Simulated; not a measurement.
# Ba2Sb4Ag, a composed functional: a self-consistent calculation at fixed positions

Program: an electronic-structure code (development build), plane waves with its own PAW datasets. The cell is a crystal's, with a point defect. It was generated, and needn't be a real material.

## Input

Lengths are in Å, energies in eV and positions fractional. Keys for the starting density, mixing and convergence are left out.

```yaml
crystal:
  lattice:
    - [5.4333, 0.026659, 0.012602]
    - [0.022436, 4.573716, -0.003658]
    - [-1.96027, -0.017487, 9.796687]
  atoms:
    - { symbol: Ba, position: [0.428563, 0.267201, 0.26997] }
    - { symbol: Ba, position: [0.636945, 0.746457, 0.70922] }
    - { symbol: Sb, position: [0.869748, 0.255272, 0.038653] }
    - { symbol: Sb, position: [0.201133, 0.755393, 0.98779] }
    - { symbol: Sb, position: [0.034696, 0.2484, 0.590633] }
    - { symbol: Sb, position: [0.993553, 0.731586, 0.404038] }
    - { symbol: Ag, position: [0.82859, 0.699108, 0.119275] }
kpoints:
  mp_grid: { grid: [4, 4, 2], shift: [0.5, 0.5, 0.5] }
magnetization:
  spin_polarized: false
scf:
  occupations: { method: fermi_dirac }
  lower_state_search: "off"
hamiltonian:
  pseudopotentials: { kind: paw }
  xc: { exchange: r2scan, correlation: pbe }
basis:
  ecutwfc: 500
```

## Result

- Free energy: -45528.6850 eV per cell, -6504.0979 eV per atom (its zero depends on the PAW datasets)
- Energy extrapolated to zero smearing: -45528.6364 eV per cell
- Valence electrons: 99
- k-points at the start of the run: 16
- Spin: not polarised

Electrons near each atom are the smooth valence density's integral over a sphere (radii in Å: Ba 1.40, Sb 1.40, Ag 1.40). The spheres may overlap, only waves up to 11 Å⁻¹ are summed, and the values aren't ionic charges.

| Atom | Electrons |
|---|---|
| Ba 1 | 7.36 |
| Ba 2 | 7.32 |
| Sb 3 | 13.46 |
| Sb 4 | 13.09 |
| Sb 5 | 13.08 |
| Sb 6 | 13.10 |
| Ag 7 | 18.52 |

Long-wave Fourier components of the smooth valence density, as its integral over the cell times exp(-iG·r), in electrons:

| h k l | d, Å | Re | Im |
|---|---|---|---|
| 0 0 1 | 9.801 | 14.3 | -15.3 |
| 1 0 0 | 5.330 | 34.1 | 11.7 |
| 1 0 -1 | 5.117 | -7.86 | 14.1 |
| 0 0 2 | 4.901 | 21.4 | -21.0 |
| 0 1 0 | 4.574 | -6.95 | 14.7 |
| 1 0 1 | 4.342 | 6.29 | 2.63 |
| 0 1 -1 | 4.147 | -10.6 | 5.73 |
| 0 1 1 | 4.142 | 5.83 | 15.0 |
| 1 0 -2 | 4.016 | 7.67 | 4.70 |
| 1 1 0 | 3.487 | -5.21 | -0.74 |
| 1 -1 0 | 3.455 | -0.38 | -7.95 |
| 1 1 -1 | 3.427 | -6.75 | -8.51 |
| 1 -1 -1 | 3.394 | 9.76 | -1.72 |
| 0 1 -2 | 3.346 | 8.00 | -1.59 |

This state isn't known to be the ground state.
